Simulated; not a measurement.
# Au2Br6, PBE with spin-orbit coupling: a self-consistent calculation at fixed positions

Program: an electronic-structure code (development build), plane waves with its own PAW datasets. The cell is a known structure type with other elements put in, at an estimated volume. It was generated, and needn't be a real material.

## Input

Lengths are in Å, energies in eV and positions fractional. Keys for the starting density, mixing and convergence are left out.

```yaml
crystal:
  lattice:
    - [3.292747, 5.703206, 0.0]
    - [-3.292747, 5.703206, 0.0]
    - [0.0, -3.802137, 6.133552]
  atoms:
    - { symbol: Au, position: [0.182, 0.182, 0.546] }
    - { symbol: Au, position: [0.818, 0.818, 0.454] }
    - { symbol: Br, position: [0.422, 0.0785, 0.2415] }
    - { symbol: Br, position: [0.741, 0.422, 0.2415] }
    - { symbol: Br, position: [0.0785, 0.741, 0.2415] }
    - { symbol: Br, position: [0.578, 0.9215, 0.7585] }
    - { symbol: Br, position: [0.259, 0.578, 0.7585] }
    - { symbol: Br, position: [0.9215, 0.259, 0.7585] }
kpoints:
  mp_grid: { grid: [4, 4, 3], shift: [0.0, 0.0, 0.5] }
magnetization:
  noncollinear: true
  spin_orbit: true
scf:
  occupations: { method: fermi_dirac, width: 0.1076 }
hamiltonian:
  pseudopotentials: { kind: paw_fr }
  xc: pbe
basis:
  ecutwfc: 420
```

## Result

- Free energy: -43074.3653 eV per cell, -5384.2957 eV per atom (its zero depends on the PAW datasets)
- Energy extrapolated to zero smearing: -43074.1597 eV per cell
- Valence electrons: 80
- k-points at the start of the run: 26
- Spin: spinor wavefunctions, with every site's spin moment under 0.01 μB

Electrons near each atom are the smooth valence density's integral over a sphere (radii in Å: Au 1.40, Br 1.40). The spheres may overlap, only waves up to 11 Å⁻¹ are summed, and the values aren't ionic charges.

| Atom | Electrons |
|---|---|
| Au 1 | 17.70 |
| Au 2 | 17.70 |
| Br 3 | 5.97 |
| Br 4 | 5.97 |
| Br 5 | 5.97 |
| Br 6 | 5.97 |
| Br 7 | 5.97 |
| Br 8 | 5.97 |

Long-wave Fourier components of the smooth valence density, as its integral over the cell times exp(-iG·r), in electrons:

| h k l | d, Å | Re | Im |
|---|---|---|---|
| 0 0 1 | 6.134 | -30.1 | 0.00 |
| 0 1 0 | 5.447 | 12.7 | 0.00 |
| 1 1 -1 | 5.447 | 12.7 | 0.00 |
| 1 0 0 | 5.447 | 12.7 | 0.00 |
| 0 1 -1 | 4.847 | -20.8 | 0.00 |
| 1 1 0 | 4.847 | -20.8 | 0.00 |
| 1 0 -1 | 4.847 | -20.8 | 0.00 |
| 0 1 1 | 3.581 | -3.13 | 0.00 |
| 1 0 1 | 3.581 | -3.13 | 0.00 |
| 1 1 -2 | 3.581 | -3.13 | 0.00 |
| 1 2 -1 | 3.293 | 15.2 | 0.00 |
| 1 -1 0 | 3.293 | 15.2 | 0.00 |
| 2 1 -1 | 3.293 | 15.2 | 0.00 |
| 0 1 -2 | 3.092 | 20.4 | 0.00 |

This state isn't known to be the ground state.
